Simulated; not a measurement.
# Zr4Re8, a composed functional: a self-consistent calculation at fixed positions

Program: an electronic-structure code (development build), plane waves with its own PAW datasets. The cell is strained, with displaced atoms. It was generated, and needn't be a real material.

## Input

Lengths are in Å, energies in eV and positions fractional. Keys for the starting density, mixing and convergence are left out.

```yaml
crystal:
  lattice:
    - [5.354458, -0.018928, -0.003136]
    - [-2.693621, 4.672616, 0.017513]
    - [-0.005122, 0.030072, 8.736653]
  atoms:
    - { symbol: Zr, position: [0.340428, 0.677995, 0.051321] }
    - { symbol: Zr, position: [0.665344, 0.33532, 0.555879] }
    - { symbol: Zr, position: [0.328494, 0.661281, 0.436016] }
    - { symbol: Zr, position: [0.665668, 0.341344, 0.944357] }
    - { symbol: Re, position: [0.827019, 0.657156, 0.247313] }
    - { symbol: Re, position: [0.177677, 0.835042, 0.75047] }
    - { symbol: Re, position: [0.336599, 0.180295, 0.251498] }
    - { symbol: Re, position: [0.150087, 0.327236, 0.741626] }
    - { symbol: Re, position: [0.83595, 0.176465, 0.246539] }
    - { symbol: Re, position: [0.66123, 0.826627, 0.747835] }
    - { symbol: Re, position: [0.992622, 0.990489, 0.994083] }
    - { symbol: Re, position: [0.988808, 0.998886, 0.501021] }
kpoints:
  mp_grid: { grid: [4, 4, 2], shift: [0.5, 0.5, 0.5] }
magnetization:
  spin_polarized: false
scf:
  occupations: { method: fermi_dirac }
  lower_state_search: "off"
hamiltonian:
  pseudopotentials: { kind: paw }
  xc:
    exchange: { pbe: { weight: 1.0, kappa: 0.477, mu: 0.2321 } }
    correlation: { pbe: { weight: 1.0, beta: 0.0724 } }
basis:
  ecutwfc: 420
```

## Result

- Free energy: -103647.9398 eV per cell, -8637.3283 eV per atom (its zero depends on the PAW datasets)
- Energy extrapolated to zero smearing: -103647.7448 eV per cell
- Valence electrons: 168
- k-points at the start of the run: 16
- Spin: not polarised

Electrons near each atom are the smooth valence density's integral over a sphere (radii in Å: Zr 1.40, Re 1.40). The spheres may overlap, only waves up to 11 Å⁻¹ are summed, and the values aren't ionic charges.

| Atom | Electrons |
|---|---|
| Zr 1 | 9.96 |
| Zr 2 | 9.96 |
| Zr 3 | 9.96 |
| Zr 4 | 9.97 |
| Re 5 | 13.78 |
| Re 6 | 13.78 |
| Re 7 | 13.77 |
| Re 8 | 13.79 |
| Re 9 | 13.76 |
| Re 10 | 13.82 |
| Re 11 | 13.77 |
| Re 12 | 13.79 |

Long-wave Fourier components of the smooth valence density, as its integral over the cell times exp(-iG·r), in electrons:

| h k l | d, Å | Re | Im |
|---|---|---|---|
| 0 0 1 | 8.736 | -0.17 | 0.35 |
| 0 1 0 | 4.663 | 15.0 | 0.00 |
| 1 -1 0 | 4.658 | 16.4 | 0.82 |
| 1 0 0 | 4.629 | 16.4 | 1.68 |
| 0 0 2 | 4.368 | -19.3 | -0.40 |
| 0 1 1 | 4.125 | -9.61 | 4.10 |
| 1 -1 -1 | 4.118 | 8.99 | -1.12 |
| 1 -1 1 | 4.103 | -9.96 | -1.71 |
| 0 1 -1 | 4.102 | 10.6 | -0.63 |
| 1 0 1 | 4.095 | 8.53 | 1.51 |
| 1 0 -1 | 4.087 | -9.64 | -0.32 |
| 0 1 2 | 3.199 | -0.50 | 1.60 |
| 1 -1 -2 | 3.193 | -0.26 | -0.47 |
| 1 0 2 | 3.181 | 0.51 | 0.60 |

This state isn't known to be the ground state.
